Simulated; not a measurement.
# NdZn5, PBE: a self-consistent calculation at fixed positions

Program: an electronic-structure code (development build), plane waves with its own PAW datasets. The cell is a known structure type with other elements put in, then strained and with its atoms displaced. It was generated, and needn't be a real material.

## Input

Lengths are in Å, energies in eV and positions fractional. Keys for the starting density, mixing and convergence are left out.

```yaml
crystal:
  lattice:
    - [2.745277, 4.775469, -0.265988]
    - [-2.695184, 4.746547, -0.229621]
    - [-0.028476, -0.224054, 4.130016]
  atoms:
    - { symbol: Nd, position: [0.027485, 0.946027, 0.065761] }
    - { symbol: Zn, position: [0.510632, 0.537259, 0.533167] }
    - { symbol: Zn, position: [0.484885, 0.023904, 0.48814] }
    - { symbol: Zn, position: [0.001518, 0.494785, 0.476407] }
    - { symbol: Zn, position: [0.303165, 0.343624, 0.985685] }
    - { symbol: Zn, position: [0.681391, 0.688253, 0.00273] }
kpoints:
  mp_grid: { grid: [4, 4, 5], shift: [0.0, 0.5, 0.5] }
magnetization:
  spin_polarized: false
scf:
  occupations: { method: fermi_dirac }
  lower_state_search: "off"
hamiltonian:
  pseudopotentials: { kind: paw }
  xc: pbe
basis:
  ecutwfc: 420
```

## Result

- Free energy: -23925.3796 eV per cell, -3987.5633 eV per atom (its zero depends on the PAW datasets)
- Energy extrapolated to zero smearing: -23925.0561 eV per cell
- Valence electrons: 74
- k-points at the start of the run: 40
- Spin: not polarised

Electrons near each atom are the smooth valence density's integral over a sphere (radii in Å: Nd 1.40, Zn 1.40). The spheres may overlap, only waves up to 11 Å⁻¹ are summed, and the values aren't ionic charges.

| Atom | Electrons |
|---|---|
| Nd 1 | 11.54 |
| Zn 2 | 11.37 |
| Zn 3 | 11.44 |
| Zn 4 | 11.49 |
| Zn 5 | 11.43 |
| Zn 6 | 11.49 |

Long-wave Fourier components of the smooth valence density, as its integral over the cell times exp(-iG·r), in electrons:

| h k l | d, Å | Re | Im |
|---|---|---|---|
| 1 1 0 | 4.740 | -14.0 | -0.35 |
| 1 0 0 | 4.738 | -7.98 | -2.49 |
| 0 1 0 | 4.699 | -10.2 | 4.81 |
| 0 0 1 | 4.112 | -1.28 | -3.05 |
| 1 1 -1 | 3.283 | 4.20 | 3.51 |
| 1 0 -1 | 3.209 | 8.25 | 4.39 |
| 0 1 -1 | 3.160 | 4.99 | 6.73 |
| 0 1 1 | 3.033 | 6.98 | -1.46 |
| 1 0 1 | 3.012 | 8.07 | -6.14 |
| 1 1 1 | 2.955 | 4.03 | 4.34 |
| 2 1 0 | 2.744 | 13.4 | 3.03 |
| 1 2 0 | 2.721 | 13.6 | 6.55 |
| 1 -1 0 | 2.720 | 12.7 | -0.72 |
| 2 1 -1 | 2.394 | 25.5 | -0.60 |

This state isn't known to be the ground state.
